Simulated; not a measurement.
# Ca16S15, r2SCAN: a self-consistent calculation at fixed positions

Program: an electronic-structure code (development build), plane waves with its own PAW datasets. The cell is a crystal's, with a point defect. It was generated, and needn't be a real material.

## Input

Lengths are in Å, energies in eV and positions fractional. Keys for the starting density, mixing and convergence are left out.

```yaml
crystal:
  lattice:
    - [-5.77184546, 5.77184546, 5.77184546]
    - [5.77184546, -5.77184546, 5.77184546]
    - [5.77184546, 5.77184546, -5.77184546]
  atoms:
    - { symbol: Ca, position: [0.0, 0.0, 0.0], spin: 0.1667 }
    - { symbol: Ca, position: [0.0, 0.25, 0.75], spin: 0.1667 }
    - { symbol: Ca, position: [0.0, 0.5, 0.5] }
    - { symbol: Ca, position: [0.0, 0.75, 0.25] }
    - { symbol: Ca, position: [0.25, 0.0, 0.75], spin: 0.1667 }
    - { symbol: Ca, position: [0.25, 0.25, 0.5] }
    - { symbol: Ca, position: [0.25, 0.5, 0.25], spin: 0.1667 }
    - { symbol: Ca, position: [0.25, 0.75, 0.0] }
    - { symbol: Ca, position: [0.5, 0.0, 0.5] }
    - { symbol: Ca, position: [0.5, 0.25, 0.25], spin: 0.1667 }
    - { symbol: Ca, position: [0.5, 0.5, 0.0], spin: 0.1667 }
    - { symbol: Ca, position: [0.5, 0.75, 0.75] }
    - { symbol: Ca, position: [0.75, 0.0, 0.25] }
    - { symbol: Ca, position: [0.75, 0.25, 0.0] }
    - { symbol: Ca, position: [0.75, 0.5, 0.75] }
    - { symbol: Ca, position: [0.75, 0.75, 0.5] }
    - { symbol: S, position: [0.5, 0.5, 0.5] }
    - { symbol: S, position: [0.5, 0.75, 0.25] }
    - { symbol: S, position: [0.5, 0.0, 0.0] }
    - { symbol: S, position: [0.5, 0.25, 0.75] }
    - { symbol: S, position: [0.75, 0.5, 0.25] }
    - { symbol: S, position: [0.75, 0.75, 0.0] }
    - { symbol: S, position: [0.75, 0.0, 0.75] }
    - { symbol: S, position: [0.75, 0.25, 0.5] }
    - { symbol: S, position: [0.0, 0.5, 0.0] }
    - { symbol: S, position: [0.0, 0.75, 0.75] }
    - { symbol: S, position: [0.0, 0.0, 0.5] }
    - { symbol: S, position: [0.0, 0.25, 0.25] }
    - { symbol: S, position: [0.25, 0.5, 0.75] }
    - { symbol: S, position: [0.25, 0.75, 0.5] }
    - { symbol: S, position: [0.25, 0.0, 0.25] }
kpoints:
  mp_grid: { grid: [3, 3, 3], shift: [0.0, 0.0, 0.0] }
magnetization:
  spin_polarized: true
scf:
  occupations: { method: gaussian, width: 0.0367 }
hamiltonian:
  pseudopotentials: { kind: paw }
  xc: r2scan
basis:
  ecutwfc: 500
total_charge: 1
```

## Result

- Free energy: -42814.5761 eV per cell, -1381.1154 eV per atom (its zero depends on the PAW datasets)
- Energy extrapolated to zero smearing: -42814.5761 eV per cell
- Valence electrons: 249
- k-points at the start of the run: 4
- Spin: collinear

Electrons near each atom are the smooth valence density's integral over a sphere (radii in Å: Ca 1.40, S 1.32). The spheres may overlap, only waves up to 11 Å⁻¹ are summed, and the values aren't ionic charges. The spin moments are the program's own, from other spheres that don't overlap.

| Atom | Electrons | Spin moment, μB |
|---|---|---|
| Ca 1 | 8.36 | 0.02 |
| Ca 2 | 8.36 | 0.02 |
| Ca 3 | 8.38 | 0.00 |
| Ca 4 | 8.38 | 0.00 |
| Ca 5 | 8.36 | 0.02 |
| Ca 6 | 8.38 | 0.00 |
| Ca 7 | 8.36 | 0.02 |
| Ca 8 | 8.38 | 0.00 |
| Ca 9 | 8.38 | 0.00 |
| Ca 10 | 8.36 | 0.02 |
| Ca 11 | 8.36 | 0.02 |
| Ca 12 | 8.38 | 0.00 |
| Ca 13 | 8.38 | 0.00 |
| Ca 14 | 8.38 | 0.00 |
| Ca 15 | 8.38 | 0.00 |
| Ca 16 | 8.38 | 0.00 |
| S 17 | 5.38 | 0.01 |
| S 18 | 5.38 | 0.01 |
| S 19 | 5.38 | 0.01 |
| S 20 | 5.38 | 0.01 |
| S 21 | 5.38 | 0.01 |
| S 22 | 5.38 | 0.00 |
| S 23 | 5.38 | 0.01 |
| S 24 | 5.38 | 0.00 |
| S 25 | 5.38 | 0.01 |
| S 26 | 5.38 | 0.01 |
| S 27 | 5.38 | 0.01 |
| S 28 | 5.38 | 0.01 |
| S 29 | 5.38 | 0.01 |
| S 30 | 5.38 | 0.00 |
| S 31 | 5.38 | 0.01 |

Long-wave Fourier components of the smooth valence density, as its integral over the cell times exp(-iG·r), in electrons:

| h k l | d, Å | Re | Im |
|---|---|---|---|
| 0 0 1 | 8.163 | -5.60 | 0.00 |
| 0 1 0 | 8.163 | 0.00 | 5.60 |
| 0 1 -1 | 8.163 | 0.00 | 5.60 |
| 1 0 0 | 8.163 | 0.00 | 5.60 |
| 1 0 -1 | 8.163 | 0.00 | 5.60 |
| 1 -1 0 | 8.163 | -5.60 | 0.00 |
| 1 1 -1 | 5.772 | 5.10 | 0.00 |
| 1 -1 1 | 5.772 | -5.10 | 0.00 |
| 1 -1 -1 | 5.772 | -5.10 | 0.00 |
| 0 2 -1 | 4.713 | 4.55 | 0.00 |
| 1 1 0 | 4.713 | 4.55 | 0.00 |
| 1 1 -2 | 4.713 | 4.55 | 0.00 |
| 2 0 -1 | 4.713 | 4.55 | 0.00 |
| 2 -1 0 | 4.713 | 0.00 | 4.55 |

This state isn't known to be the ground state.
